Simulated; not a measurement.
# In8Ce2Co, r2SCAN: a self-consistent calculation at fixed positions

Program: an electronic-structure code (development build), plane waves with its own PAW datasets. The cell is a crystal's, with a point defect. It was generated, and needn't be a real material.

## Input

Lengths are in Å, energies in eV and positions fractional. Keys for the starting density, mixing and convergence are left out.

```yaml
crystal:
  lattice:
    - [4.587915, -0.001927, -0.033698]
    - [-0.001927, 4.529522, -0.051584]
    - [-0.088973, -0.136196, 12.144671]
  atoms:
    - { symbol: In, position: [0.008315, 0.533898, 0.494533] }
    - { symbol: In, position: [0.507036, 0.028963, 0.496577] }
    - { symbol: In, position: [0.517805, 0.503269, 0.295105] }
    - { symbol: In, position: [0.538847, 0.471337, 0.715729] }
    - { symbol: In, position: [0.999548, 0.055384, 0.004852] }
    - { symbol: Ce, position: [0.014659, 0.998841, 0.331744] }
    - { symbol: Ce, position: [0.042816, 0.047992, 0.680551] }
    - { symbol: In, position: [0.967166, 0.528197, 0.111905] }
    - { symbol: In, position: [0.505401, 0.035063, 0.109595] }
    - { symbol: Co, position: [0.01675, 0.4855, 0.899215] }
    - { symbol: In, position: [0.467736, 0.037829, 0.893007] }
kpoints:
  mp_grid: { grid: [4, 4, 2], shift: [0.5, 0.0, 0.0] }
magnetization:
  spin_polarized: false
scf:
  occupations: { method: methfessel_paxton, width: 0.2472 }
  lower_state_search: standard
hamiltonian:
  pseudopotentials: { kind: paw }
  xc: r2scan
basis:
  ecutwfc: 500
```

## Result

- Free energy: -63203.4190 eV per cell, -5745.7654 eV per atom (its zero depends on the PAW datasets)
- Energy extrapolated to zero smearing: -63203.4426 eV per cell
- Valence electrons: 145
- k-points at the start of the run: 16
- Spin: not polarised

Electrons near each atom are the smooth valence density's integral over a sphere (radii in Å: In 1.40, Ce 1.40, Co 1.39). The spheres may overlap, only waves up to 11 Å⁻¹ are summed, and the values aren't ionic charges.

| Atom | Electrons |
|---|---|
| In 1 | 11.60 |
| In 2 | 11.58 |
| In 3 | 11.53 |
| In 4 | 11.52 |
| In 5 | 12.08 |
| Ce 6 | 9.42 |
| Ce 7 | 9.35 |
| In 8 | 11.71 |
| In 9 | 11.72 |
| Co 10 | 16.50 |
| In 11 | 11.65 |

Long-wave Fourier components of the smooth valence density, as its integral over the cell times exp(-iG·r), in electrons:

| h k l | d, Å | Re | Im |
|---|---|---|---|
| 0 0 1 | 12.141 | 13.4 | 1.18 |
| 0 0 2 | 6.071 | 14.3 | 6.74 |
| 1 0 0 | 4.588 | 10.2 | -0.48 |
| 0 1 0 | 4.529 | -0.77 | -11.0 |
| 1 0 -1 | 4.312 | 8.39 | -2.90 |
| 0 1 -1 | 4.275 | -2.91 | -2.77 |
| 1 0 1 | 4.271 | 15.4 | 1.81 |
| 0 1 1 | 4.212 | 8.68 | -8.38 |
| 0 0 3 | 4.047 | -1.15 | 0.45 |
| 1 0 -2 | 3.686 | 14.4 | -6.06 |
| 0 1 -2 | 3.670 | 14.6 | 4.46 |
| 1 0 2 | 3.634 | 23.9 | 2.11 |
| 0 1 2 | 3.591 | 15.3 | -7.04 |
| 1 -1 0 | 3.225 | -18.6 | -9.34 |

This state isn't known to be the ground state.
